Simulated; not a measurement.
# Ag2Hf2S4, r2SCAN: a self-consistent calculation at fixed positions

Program: an electronic-structure code (development build), plane waves with its own PAW datasets. The cell is a known structure type with other elements put in, at an estimated volume. It was generated, and needn't be a real material.

## Input

Lengths are in Å, energies in eV and positions fractional. Keys for the starting density, mixing and convergence are left out.

```yaml
crystal:
  lattice:
    - [0.0, 5.606923, 0.0]
    - [5.606923, 0.0, 0.0]
    - [2.803462, 2.803462, -5.52624]
  atoms:
    - { symbol: Ag, position: [0.0, 0.0, 0.0] }
    - { symbol: Ag, position: [0.75, 0.25, 0.5] }
    - { symbol: Hf, position: [0.5, 0.5, 0.0] }
    - { symbol: Hf, position: [0.25, 0.75, 0.5] }
    - { symbol: S, position: [0.375, 0.3779, 0.75] }
    - { symbol: S, position: [0.6221, 0.125, 0.25] }
    - { symbol: S, position: [0.875, 0.8721, 0.75] }
    - { symbol: S, position: [0.1279, 0.625, 0.25] }
kpoints:
  mp_grid: { grid: [4, 4, 3], shift: [0.0, 0.0, 0.0] }
magnetization:
  spin_polarized: false
scf:
  occupations: { method: gaussian, width: 0.1452 }
  lower_state_search: "off"
hamiltonian:
  pseudopotentials: { kind: paw }
  xc: r2scan
basis:
  ecutwfc: 500
```

## Result

- Free energy: -50303.3984 eV per cell, -6287.9248 eV per atom (its zero depends on the PAW datasets)
- Energy extrapolated to zero smearing: -50303.3661 eV per cell
- Valence electrons: 114
- k-points at the start of the run: 17
- Spin: not polarised

Electrons near each atom are the smooth valence density's integral over a sphere (radii in Å: Ag 1.40, Hf 1.40, S 1.32). The spheres may overlap, only waves up to 11 Å⁻¹ are summed, and the values aren't ionic charges.

| Atom | Electrons |
|---|---|
| Ag 1 | 18.25 |
| Ag 2 | 18.25 |
| Hf 3 | 24.17 |
| Hf 4 | 24.17 |
| S 5 | 5.66 |
| S 6 | 5.66 |
| S 7 | 5.66 |
| S 8 | 5.66 |

Long-wave Fourier components of the smooth valence density, as its integral over the cell times exp(-iG·r), in electrons:

| h k l | d, Å | Re | Im |
|---|---|---|---|
| 0 1 0 | 5.000 | -5.89 | 5.89 |
| 0 1 1 | 5.000 | -5.89 | -5.89 |
| 1 0 0 | 5.000 | -5.89 | -5.89 |
| 1 0 1 | 5.000 | -5.89 | 5.89 |
| 1 -1 1 | 3.221 | 62.8 | 12.0 |
| 1 -1 -1 | 3.221 | 62.8 | -12.0 |
| 1 1 0 | 3.221 | 62.8 | 12.0 |
| 1 1 2 | 3.221 | 62.8 | -12.0 |
| 0 1 2 | 3.079 | -4.69 | 4.69 |
| 1 0 2 | 3.079 | -4.69 | -4.69 |
| 0 1 -1 | 3.079 | -4.68 | -4.69 |
| 1 0 -1 | 3.079 | -4.69 | 4.68 |
| 0 2 1 | 2.804 | 47.9 | 0.00 |
| 2 0 1 | 2.804 | 47.9 | 0.00 |

This state isn't known to be the ground state.
